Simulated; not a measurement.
# Fe2Sn2Ti2, a composed functional: a self-consistent calculation at fixed positions

Program: an electronic-structure code (development build), plane waves with its own PAW datasets. The cell is strained, with displaced atoms. It was generated, and needn't be a real material.

## Input

Lengths are in Å, energies in eV and positions fractional. Keys for the starting density, mixing and convergence are left out.

```yaml
crystal:
  lattice:
    - [-3.184185, -0.127352, 3.290105]
    - [3.135003, -0.022437, 3.240924]
    - [0.104915, 6.116305, -0.149789]
  atoms:
    - { symbol: Fe, position: [0.000826, 0.984441, 0.98366] }
    - { symbol: Fe, position: [0.543147, 0.458794, 0.516057] }
    - { symbol: Sn, position: [0.995927, 0.016895, 0.505083] }
    - { symbol: Sn, position: [0.492816, 0.517347, 0.013156] }
    - { symbol: Ti, position: [0.013506, 0.496418, 0.270726] }
    - { symbol: Ti, position: [0.502065, 0.020838, 0.737234] }
kpoints:
  mp_grid: { grid: [4, 4, 3], shift: [0.5, 0.5, 0.0] }
magnetization:
  spin_polarized: false
scf:
  occupations: { method: fermi_dirac }
  lower_state_search: "off"
hamiltonian:
  pseudopotentials: { kind: paw }
  xc: { exchange: r2scan, correlation: pbesol }
basis:
  ecutwfc: 500
```

## Result

- Free energy: -26086.3697 eV per cell, -4347.7283 eV per atom (its zero depends on the PAW datasets)
- Energy extrapolated to zero smearing: -26086.2644 eV per cell
- Valence electrons: 84
- k-points at the start of the run: 24
- Spin: not polarised

Electrons near each atom are the smooth valence density's integral over a sphere (radii in Å: Fe 1.40, Sn 1.40, Ti 1.40). The spheres may overlap, only waves up to 11 Å⁻¹ are summed, and the values aren't ionic charges.

| Atom | Electrons |
|---|---|
| Fe 1 | 15.28 |
| Fe 2 | 15.45 |
| Sn 3 | 12.47 |
| Sn 4 | 12.34 |
| Ti 5 | 10.83 |
| Ti 6 | 10.93 |

Long-wave Fourier components of the smooth valence density, as its integral over the cell times exp(-iG·r), in electrons:

| h k l | d, Å | Re | Im |
|---|---|---|---|
| 0 0 1 | 6.109 | -2.24 | 2.43 |
| 1 0 0 | 4.571 | 0.46 | 2.73 |
| 0 1 0 | 4.506 | 0.32 | -3.60 |
| 1 0 -1 | 3.764 | 6.43 | 11.5 |
| 0 1 -1 | 3.642 | 4.98 | -10.9 |
| 0 1 1 | 3.611 | 7.44 | 24.0 |
| 1 0 1 | 3.563 | 4.21 | -19.0 |
| 1 1 0 | 3.263 | 26.0 | 1.34 |
| 1 -1 0 | 3.158 | 23.7 | -4.89 |
| 0 0 2 | 3.054 | 24.6 | -1.12 |
| 1 1 -1 | 2.936 | 2.14 | -0.76 |
| 1 -1 -1 | 2.844 | 0.53 | 2.95 |
| 1 1 1 | 2.823 | 0.63 | 3.01 |
| 1 -1 1 | 2.768 | 5.05 | 6.20 |

This state isn't known to be the ground state.
